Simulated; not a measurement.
# CH4, BLYP: a self-consistent calculation at fixed positions

Program: an electronic-structure code (development build), plane waves with its own PAW datasets. The system is an isolated atom, molecule or cluster in a periodic box.

## Input

Lengths are in Å, energies in eV and positions fractional. Keys for the starting density, mixing and convergence are left out.

```yaml
crystal:
  lattice:
    - [11.126383, 0.0, 0.0]
    - [0.0, 10.94417, 0.0]
    - [0.0, 0.0, 11.223891]
  atoms:
    - { symbol: C, position: [0.482286855, 0.488220946, 0.495937712] }
    - { symbol: H, position: [0.572282646, 0.517977183, 0.500208603] }
    - { symbol: H, position: [0.476907853, 0.437317777, 0.424001558] }
    - { symbol: H, position: [0.427717354, 0.565161443, 0.497179738] }
    - { symbol: H, position: [0.472731038, 0.434838557, 0.575998442] }
kpoints:
  mp_grid: { grid: [1, 1, 1], shift: [0.0, 0.0, 0.0] }
magnetization:
  spin_polarized: false
scf:
  occupations: { method: fermi_dirac }
  lower_state_search: "off"
hamiltonian:
  pseudopotentials: { kind: paw }
  xc: blyp
basis:
  ecutwfc: 420
```

## Result

- Free energy: -316.3667 eV per cell, -63.2733 eV per atom (its zero depends on the PAW datasets)
- Energy extrapolated to zero smearing: -316.3667 eV per cell
- Valence electrons: 8
- k-points at the start of the run: 1
- Spin: not polarised

Electrons near each atom are the smooth valence density's integral over a sphere (radii in Å: C 1.06, H 0.66). The spheres may overlap, only waves up to 11 Å⁻¹ are summed, and the values aren't ionic charges.

| Atom | Electrons |
|---|---|
| C 1 | 4.83 |
| H 2 | 0.92 |
| H 3 | 1.02 |
| H 4 | 0.94 |
| H 5 | 0.89 |

Long-wave Fourier components of the smooth valence density, as its integral over the cell times exp(-iG·r), in electrons:

| h k l | d, Å | Re | Im |
|---|---|---|---|
| 0 0 1 | 11.224 | -7.52 | -0.11 |
| 1 0 0 | 11.126 | -7.48 | -0.74 |
| 0 1 0 | 10.944 | -7.47 | -0.55 |
| 1 0 1 | 7.902 | 7.02 | 0.79 |
| 1 0 -1 | 7.902 | 7.03 | 0.57 |
| 0 1 1 | 7.836 | 7.04 | 0.57 |
| 0 1 -1 | 7.836 | 7.03 | 0.34 |
| 1 1 0 | 7.802 | 6.95 | 1.22 |
| 1 -1 0 | 7.802 | 7.03 | 0.10 |
| 1 1 1 | 6.407 | -6.55 | -1.19 |
| 1 1 -1 | 6.407 | -6.56 | -0.97 |
| 1 -1 1 | 6.407 | -6.59 | -0.24 |
| 1 -1 -1 | 6.407 | -6.62 | -0.04 |
| 0 0 2 | 5.612 | 6.26 | 0.21 |

This state isn't known to be the ground state.
